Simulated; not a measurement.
# Na2P2O8H4, PBE: a self-consistent calculation at fixed positions

Program: an electronic-structure code (development build), plane waves with its own PAW datasets. The cell is a known structure type with other elements put in, then strained and with its atoms displaced. It was generated, and needn't be a real material.

## Input

Lengths are in Å, energies in eV and positions fractional. Keys for the starting density, mixing and convergence are left out.

```yaml
crystal:
  lattice:
    - [-0.161212, 5.098441, 3.122994]
    - [0.020632, -5.209275, 3.290689]
    - [5.142216, -0.03629, -3.31411]
  atoms:
    - { symbol: Na, position: [0.509235, 0.508697, 0.003386] }
    - { symbol: Na, position: [0.262597, 0.761155, 0.501312] }
    - { symbol: P, position: [0.000789, 0.99921, 0.005325] }
    - { symbol: P, position: [0.749192, 0.248148, 0.49755] }
    - { symbol: O, position: [0.277335, 0.209446, 0.229896] }
    - { symbol: O, position: [0.982169, 0.049477, 0.767189] }
    - { symbol: O, position: [0.795093, 0.228854, 0.265311] }
    - { symbol: O, position: [0.965821, 0.534392, 0.732698] }
    - { symbol: O, position: [0.958635, 0.728877, 0.931558] }
    - { symbol: O, position: [0.795214, 0.025556, 0.067068] }
    - { symbol: O, position: [0.778371, 0.043988, 0.56757] }
    - { symbol: O, position: [0.47386, 0.201014, 0.431338] }
    - { symbol: H, position: [0.285361, 0.364447, 0.377878] }
    - { symbol: H, position: [0.985683, 0.908379, 0.625575] }
    - { symbol: H, position: [0.658737, 0.231267, 0.126707] }
    - { symbol: H, position: [0.109305, 0.53454, 0.879252] }
kpoints:
  mp_grid: { grid: [4, 4, 4], shift: [0.0, 0.5, 0.5] }
magnetization:
  spin_polarized: false
scf:
  occupations: { method: fermi_dirac }
  lower_state_search: "off"
hamiltonian:
  pseudopotentials: { kind: paw }
  xc: pbe
basis:
  ecutwfc: 420
```

## Result

- Free energy: -9059.4420 eV per cell, -566.2151 eV per atom (its zero depends on the PAW datasets)
- Energy extrapolated to zero smearing: -9059.3465 eV per cell
- Valence electrons: 80
- k-points at the start of the run: 32
- Spin: not polarised

Electrons near each atom are the smooth valence density's integral over a sphere (radii in Å: Na 1.40, P 1.39, O 0.95, H 0.66). The spheres may overlap, only waves up to 11 Å⁻¹ are summed, and the values aren't ionic charges.

| Atom | Electrons |
|---|---|
| Na 1 | 8.24 |
| Na 2 | 8.25 |
| P 3 | 11.45 |
| P 4 | 11.11 |
| O 5 | 6.33 |
| O 6 | 6.21 |
| O 7 | 6.25 |
| O 8 | 6.23 |
| O 9 | 6.13 |
| O 10 | 6.16 |
| O 11 | 6.14 |
| O 12 | 6.20 |
| H 13 | 0.80 |
| H 14 | 0.86 |
| H 15 | 1.01 |
| H 16 | 0.91 |

Long-wave Fourier components of the smooth valence density, as its integral over the cell times exp(-iG·r), in electrons:

| h k l | d, Å | Re | Im |
|---|---|---|---|
| 1 -1 0 | 5.149 | 0.02 | -0.04 |
| 0 0 1 | 5.066 | 0.16 | -0.31 |
| 0 1 -1 | 4.889 | 9.03 | 8.30 |
| 1 0 -1 | 4.849 | 8.19 | -8.96 |
| 0 1 0 | 4.815 | 8.83 | -8.63 |
| 1 0 0 | 4.630 | 8.77 | 7.85 |
| 1 -1 -1 | 3.679 | 21.8 | -0.02 |
| 1 -1 1 | 3.546 | 21.5 | -0.20 |
| 1 1 -1 | 3.203 | 0.46 | 0.48 |
| 1 -2 0 | 2.948 | 0.02 | 15.5 |
| 1 0 -2 | 2.932 | -18.2 | 1.03 |
| 1 -2 1 | 2.929 | -16.0 | 0.36 |
| 0 1 -2 | 2.905 | 1.38 | 18.0 |
| 2 -1 -1 | 2.903 | -0.14 | -15.8 |

This state isn't known to be the ground state.
